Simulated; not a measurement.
# O3PbTi, PBE with spin-orbit coupling: a self-consistent calculation at fixed positions

Program: an electronic-structure code (development build), plane waves with its own PAW datasets. The cell is strained, with displaced atoms. It was generated, and needn't be a real material.

## Input

Lengths are in Å, energies in eV and positions fractional. Keys for the starting density, mixing and convergence are left out.

```yaml
crystal:
  lattice:
    - [3.98298386, 0.01465847, -0.0139647]
    - [0.01465847, 3.89903691, 0.00222255]
    - [-0.01479066, 0.00235401, 4.14153924]
  atoms:
    - { symbol: O, position: [0.50240964, 0.00159132, 0.61985989] }
    - { symbol: O, position: [0.01396152, 0.49395616, 0.61836086] }
    - { symbol: O, position: [0.51393442, 0.48900229, 0.10913496] }
    - { symbol: Pb, position: [0.98962051, 0.99750378, 0.98532836] }
    - { symbol: Ti, position: [0.4885023, 0.48786727, 0.54458629] }
kpoints:
  mp_grid: { grid: [5, 5, 4], shift: [0.0, 0.5, 0.5] }
magnetization:
  noncollinear: true
  spin_orbit: true
scf:
  occupations: { method: fermi_dirac, width: 0.1236 }
hamiltonian:
  pseudopotentials: { kind: paw_fr }
  xc: pbe
basis:
  ecutwfc: 420
```

## Result

- Free energy: -16150.8678 eV per cell, -3230.1736 eV per atom (its zero depends on the PAW datasets)
- Energy extrapolated to zero smearing: -16150.8677 eV per cell
- Valence electrons: 44
- k-points at the start of the run: 50
- Spin: spinor wavefunctions, with every site's spin moment under 0.01 μB

Electrons near each atom are the smooth valence density's integral over a sphere (radii in Å: O 0.95, Pb 1.40, Ti 1.40). The spheres may overlap, only waves up to 11 Å⁻¹ are summed, and the values aren't ionic charges.

| Atom | Electrons |
|---|---|
| O 1 | 5.71 |
| O 2 | 5.69 |
| O 3 | 5.67 |
| Pb 4 | 11.87 |
| Ti 5 | 11.92 |

Long-wave Fourier components of the smooth valence density, as the integral over the cell of the density times exp(-iG·r), in electrons:

| h k l | d, Å | Re | Im |
|---|---|---|---|
| 0 0 1 | 4.141 | -2.42 | 7.02 |
| 1 0 0 | 3.983 | -4.33 | 0.05 |
| 0 1 0 | 3.899 | -4.29 | -1.11 |
| 1 0 -1 | 2.881 | 9.81 | 0.02 |
| 1 0 1 | 2.861 | 10.9 | 2.90 |
| 0 1 1 | 2.841 | 10.4 | 2.06 |
| 0 1 -1 | 2.837 | 10.2 | -0.97 |
| 1 1 0 | 2.797 | 9.29 | 1.83 |
| 1 -1 0 | 2.776 | 9.28 | 0.20 |
| 1 1 -1 | 2.322 | 8.67 | 4.61 |
| 1 1 1 | 2.313 | 7.59 | -5.87 |
| 1 -1 -1 | 2.312 | 8.71 | 4.66 |
| 1 -1 1 | 2.300 | 7.24 | -5.64 |
| 0 0 2 | 2.071 | 9.76 | -11.3 |

This state isn't known to be the ground state.
